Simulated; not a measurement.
# Si2ErNi2, PBE: a self-consistent calculation at fixed positions

Program: an electronic-structure code (development build), plane waves with its own PAW datasets. The cell is a known structure type with other elements put in, at an estimated volume. It was generated, and needn't be a real material.

## Input

Lengths are in Å, energies in eV and positions fractional. Keys for the starting density, mixing and convergence are left out.

```yaml
crystal:
  lattice:
    - [0.0, 3.81529147, 0.0]
    - [3.81529147, 0.0, 0.0]
    - [1.90764574, 1.90764574, -4.92974386]
  atoms:
    - { symbol: Si, position: [0.375, 0.375, 0.25] }
    - { symbol: Si, position: [0.625, 0.625, 0.75] }
    - { symbol: Er, position: [0.0, 0.0, 0.0], spin: 3, spin_axis: [-0.01443, 0.14566, -0.98923] }
    - { symbol: Ni, position: [0.75, 0.25, 0.5], spin: 2, spin_axis: [-0.98992, 0.09566, 0.10442] }
    - { symbol: Ni, position: [0.25, 0.75, 0.5], spin: 2, spin_axis: [0.91925, 0.37277, -0.12662] }
kpoints:
  mp_grid: { grid: [5, 5, 4], shift: [0.5, 0.5, 0.5] }
magnetization:
  noncollinear: true
  spin_orbit: false
scf:
  occupations: { method: cold, width: 0.2256 }
hamiltonian:
  pseudopotentials: { kind: paw }
  xc: pbe
basis:
  ecutwfc: 420
```

## Result

- Free energy: -25042.0638 eV per cell, -5008.4128 eV per atom (its zero depends on the PAW datasets)
- Energy extrapolated to zero smearing: -25042.0565 eV per cell
- Valence electrons: 66
- k-points at the start of the run: 50
- Spin: spinor wavefunctions
- Total spin moment of the cell: about (0.0, 0.4, -2.7) μB

Electrons near each atom are the smooth valence density's integral over a sphere (radii in Å: Si 1.40, Er 1.40, Ni 1.38). The spheres may overlap, only waves up to 11 Å⁻¹ are summed, and the values aren't ionic charges. The spin moments are the program's own, under a smooth weight round each atom that overlaps its neighbours', so an atom can show some of a neighbour's spin and they needn't add up to the total.

| Atom | Electrons | Spin moment (x, y, z), μB |
|---|---|---|
| Si 1 | 3.86 | 0.00, 0.00, 0.00 |
| Si 2 | 3.86 | 0.00, 0.00, 0.00 |
| Er 3 | 20.07 | -0.04, 0.39, -2.54 |
| Ni 4 | 18.16 | 0.00, 0.00, -0.03 |
| Ni 5 | 18.16 | 0.00, 0.00, -0.03 |

Long-wave Fourier components of the smooth valence density, as its integral over the cell times exp(-iG·r), in electrons:

| h k l | d, Å | Re | Im |
|---|---|---|---|
| 0 0 1 | 4.930 | -13.8 | 0.00 |
| 0 1 0 | 3.558 | 13.7 | 0.00 |
| 1 0 0 | 3.558 | 13.7 | 0.00 |
| 0 1 1 | 3.558 | 13.7 | 0.00 |
| 1 0 1 | 3.558 | 13.7 | 0.00 |
| 1 -1 0 | 2.698 | -10.9 | 0.00 |
| 1 1 1 | 2.698 | -10.9 | 0.00 |
| 0 1 2 | 2.490 | 13.3 | 0.00 |
| 0 1 -1 | 2.490 | 13.4 | 0.00 |
| 1 0 2 | 2.490 | 13.3 | 0.00 |
| 1 0 -1 | 2.490 | 13.4 | 0.00 |
| 0 0 2 | 2.465 | 35.7 | 0.00 |
| 1 1 0 | 2.367 | 35.7 | 0.00 |
| 1 1 2 | 2.367 | 35.7 | 0.00 |

A later search on this cell and these settings reached a state 15 meV per atom lower, so the state above isn't the ground state. An open f shell has many self-consistent states, and a run often ends in a higher one.
